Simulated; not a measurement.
# Pd2Hg2, PBE with spin-orbit coupling: a self-consistent calculation at fixed positions

Program: an electronic-structure code (development build), plane waves with its own PAW datasets. The cell is a known structure type with other elements put in, at an estimated volume. It was generated, and needn't be a real material.

## Input

Lengths are in Å, energies in eV and positions fractional. Keys for the starting density, mixing and convergence are left out.

```yaml
crystal:
  lattice:
    - [4.05609571, 0.0, 0.0]
    - [-2.02804836, 3.51268421, 0.0]
    - [0.0, 0.0, 5.20707313]
  atoms:
    - { symbol: Pd, position: [0.3333, 0.6667, 0.25], spin: 1, spin_axis: [0.0, 0.0, 1.0] }
    - { symbol: Pd, position: [0.6666, 0.3333, 0.75], spin: 1, spin_axis: [0.0, 0.0, 1.0] }
    - { symbol: Hg, position: [0.0, 0.0, 0.0] }
    - { symbol: Hg, position: [0.0, 0.0, 0.5] }
kpoints:
  mp_grid: { grid: [5, 5, 4], shift: [0.0, 0.0, 0.5] }
magnetization:
  noncollinear: true
  spin_orbit: true
scf:
  occupations: { method: fermi_dirac }
hamiltonian:
  pseudopotentials: { kind: paw_fr }
  xc: pbe
basis:
  ecutwfc: 420
```

## Result

- Free energy: -41657.1012 eV per cell, -10414.2753 eV per atom (its zero depends on the PAW datasets)
- Energy extrapolated to zero smearing: -41657.0781 eV per cell
- Valence electrons: 76
- k-points at the start of the run: 30
- Spin: spinor wavefunctions, with every site's spin moment under 0.01 μB

Electrons near each atom are the smooth valence density's integral over a sphere (radii in Å: Pd 1.40, Hg 1.40). The spheres may overlap, only waves up to 11 Å⁻¹ are summed, and the values aren't ionic charges.

| Atom | Electrons |
|---|---|
| Pd 1 | 17.33 |
| Pd 2 | 17.33 |
| Hg 3 | 18.94 |
| Hg 4 | 18.94 |

Long-wave Fourier components of the smooth valence density, as its integral over the cell times exp(-iG·r), in electrons:

| h k l | d, Å | Re | Im |
|---|---|---|---|
| 0 1 0 | 3.513 | 15.0 | 0.00 |
| 1 0 0 | 3.513 | 14.9 | 0.00 |
| 1 -1 0 | 3.513 | 14.9 | 0.00 |
| 0 1 1 | 2.912 | 19.7 | 0.00 |
| 0 1 -1 | 2.912 | -19.7 | 0.00 |
| 1 0 1 | 2.912 | -19.7 | -0.01 |
| 1 0 -1 | 2.912 | 19.7 | 0.01 |
| 1 -1 1 | 2.912 | 19.7 | 0.01 |
| 1 -1 -1 | 2.912 | -19.7 | -0.01 |
| 0 0 2 | 2.603 | 1.24 | 0.00 |
| 0 1 2 | 2.092 | 24.5 | 0.00 |
| 0 1 -2 | 2.092 | 24.5 | 0.00 |
| 1 0 2 | 2.092 | 24.5 | 0.00 |
| 1 0 -2 | 2.092 | 24.5 | 0.00 |

This state isn't known to be the ground state.
